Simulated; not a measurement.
# B2Rh3Ce, PBE +U: a self-consistent calculation at fixed positions

Program: an electronic-structure code (development build), plane waves with its own PAW datasets. The cell matches entry 1510972 of the Crystallography Open Database, at 0.978 times its volume per atom.

## Input

Lengths are in Å, energies in eV and positions fractional. Keys for the starting density, mixing and convergence are left out.

```yaml
crystal:
  lattice:
    - [5.45807417, 0.0, 0.0]
    - [-2.72903709, 4.72682722, 0.0]
    - [0.0, 0.0, 3.06204016]
  atoms:
    - { symbol: B, position: [0.3333, 0.6667, 0.0] }
    - { symbol: B, position: [0.6666, 0.3333, 0.0] }
    - { symbol: Rh, position: [0.5, 0.0, 0.5], spin: 1.0 }
    - { symbol: Rh, position: [0.5, 0.5, 0.5], spin: -1.0 }
    - { symbol: Rh, position: [0.0, 0.5, 0.5], spin: 1.0 }
    - { symbol: Ce, position: [0.0, 0.0, 0.0], spin: -1.0 }
kpoints:
  mp_grid: { grid: [4, 4, 6], shift: [0.0, 0.0, 0.0] }
magnetization:
  spin_polarized: true
scf:
  occupations: { method: fermi_dirac }
hamiltonian:
  pseudopotentials: { kind: paw }
  xc: pbe
  hubbard:
    projectors: all-electron-ortho-atomic
    sites: [{ species: Ce, l: f, u_eff: 2.05 }]
basis:
  ecutwfc: 420
```

## Result

- Free energy: -26099.5843 eV per cell, -4349.9307 eV per atom (its zero depends on the PAW datasets)
- Energy extrapolated to zero smearing: -26099.5301 eV per cell
- Valence electrons: 69
- k-points at the start of the run: 52 (the crystal's symmetry wasn't imposed)
- Spin: collinear
- Total spin moment of the cell: about -1.0 μB

Electrons near each atom are the smooth valence density's integral over a sphere (radii in Å: B 1.15, Rh 1.40, Ce 1.40). The spheres may overlap, only waves up to 11 Å⁻¹ are summed, and the values aren't ionic charges. The spin moments are the program's own, from other spheres that don't overlap.

| Atom | Electrons | Spin moment, μB |
|---|---|---|
| B 1 | 3.06 | 0.00 |
| B 2 | 3.06 | 0.00 |
| Rh 3 | 16.68 | 0.01 |
| Rh 4 | 16.67 | 0.01 |
| Rh 5 | 16.67 | 0.01 |
| Ce 6 | 9.49 | -0.93 |

Eigenvalues of the Hubbard occupation matrices (spin up; spin down):

- Ce 6 4f: 0.01 0.01 0.01 0.01 0.03 0.03 0.03; 0.01 0.02 0.02 0.04 0.04 0.04 0.81

Long-wave Fourier components of the smooth valence density, as its integral over the cell times exp(-iG·r), in electrons:

| h k l | d, Å | Re | Im |
|---|---|---|---|
| 1 -1 0 | 4.727 | -8.21 | 0.00 |
| 1 0 0 | 4.727 | -8.21 | 0.00 |
| 0 1 0 | 4.727 | -8.20 | 0.00 |
| 0 0 1 | 3.062 | -25.1 | 0.00 |
| 2 -1 0 | 2.729 | -3.84 | 0.00 |
| 1 -2 0 | 2.729 | -3.84 | 0.00 |
| 1 1 0 | 2.729 | -3.84 | 0.00 |
| 1 -1 1 | 2.570 | 11.5 | 0.00 |
| 1 -1 -1 | 2.570 | 11.5 | 0.00 |
| 1 0 1 | 2.570 | 11.5 | 0.00 |
| 1 0 -1 | 2.570 | 11.5 | 0.00 |
| 0 1 1 | 2.570 | 11.5 | 0.00 |
| 0 1 -1 | 2.570 | 11.5 | 0.00 |
| 2 -2 0 | 2.363 | 27.0 | 0.00 |

This state isn't known to be the ground state. An open f shell has many self-consistent states, and a run often ends in a higher one.
